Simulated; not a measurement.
# LaHf, a composed functional: a self-consistent calculation at fixed positions

Program: an electronic-structure code (development build), plane waves with its own PAW datasets. The cell is a known structure type with other elements put in, then strained and with its atoms displaced. It was generated, and needn't be a real material.

## Input

Lengths are in Å, energies in eV and positions fractional. Keys for the starting density, mixing and convergence are left out.

```yaml
crystal:
  lattice:
    - [-0.128171, 3.063273, 2.973679]
    - [2.942877, -0.012088, 2.857597]
    - [3.042303, 3.046617, -0.111515]
  atoms:
    - { symbol: La, position: [0.008402, 0.981147, 0.028796] }
    - { symbol: Hf, position: [0.544353, 0.447708, 0.543958] }
kpoints:
  mp_grid: { grid: [3, 4, 3], shift: [0, 0, 0] }
magnetization:
  spin_polarized: false
scf:
  occupations: { method: fermi_dirac }
hamiltonian:
  pseudopotentials: { kind: paw }
  xc: { exchange: pbesol, correlation: pbesol, exx: { coeff: 0.44 } }
basis:
  ecutwfc: 420
```

## Result

The hybrid ran on the mesh above. Its free energy and density were then corrected to a 5×5×5 mesh, by adding the change that a PBEsol run showed between the two meshes.

- Free energy: -21862.8944 eV per cell, -10931.4472 eV per atom (its zero depends on the PAW datasets)
- Valence electrons: 37
- k-points at the start of the run: 19
- Spin: not polarised

Electrons near each atom are the smooth valence density's integral over a sphere (radii in Å: La 1.40, Hf 1.40). The spheres may overlap, only waves up to 11 Å⁻¹ are summed, and the values aren't ionic charges.

| Atom | Electrons |
|---|---|
| La 1 | 8.50 |
| Hf 2 | 23.94 |

Long-wave Fourier components of the smooth valence density, as its integral over the cell times exp(-iG·r), in electrons:

| h k l | d, Å | Re | Im |
|---|---|---|---|
| 1 0 0 | 3.597 | -13.2 | 5.00 |
| 0 0 1 | 3.572 | -13.3 | 4.28 |
| 0 1 0 | 3.416 | -12.8 | -5.44 |
| 1 1 1 | 3.398 | -13.3 | 3.61 |
| 1 0 1 | 3.061 | 18.8 | -10.2 |
| 0 1 1 | 3.050 | 21.4 | 0.67 |
| 1 1 0 | 2.965 | 20.8 | 1.09 |
| 1 0 -1 | 2.211 | 15.5 | 0.23 |
| 1 -1 0 | 2.171 | 12.7 | -7.88 |
| 1 1 2 | 2.151 | 13.3 | -6.87 |
| 2 1 1 | 2.131 | 13.1 | -6.58 |
| 0 1 -1 | 2.129 | 12.4 | 7.91 |
| 1 2 1 | 2.050 | 14.0 | 1.28 |
| 1 -1 -1 | 1.880 | -9.60 | 3.69 |

This state isn't known to be the ground state.
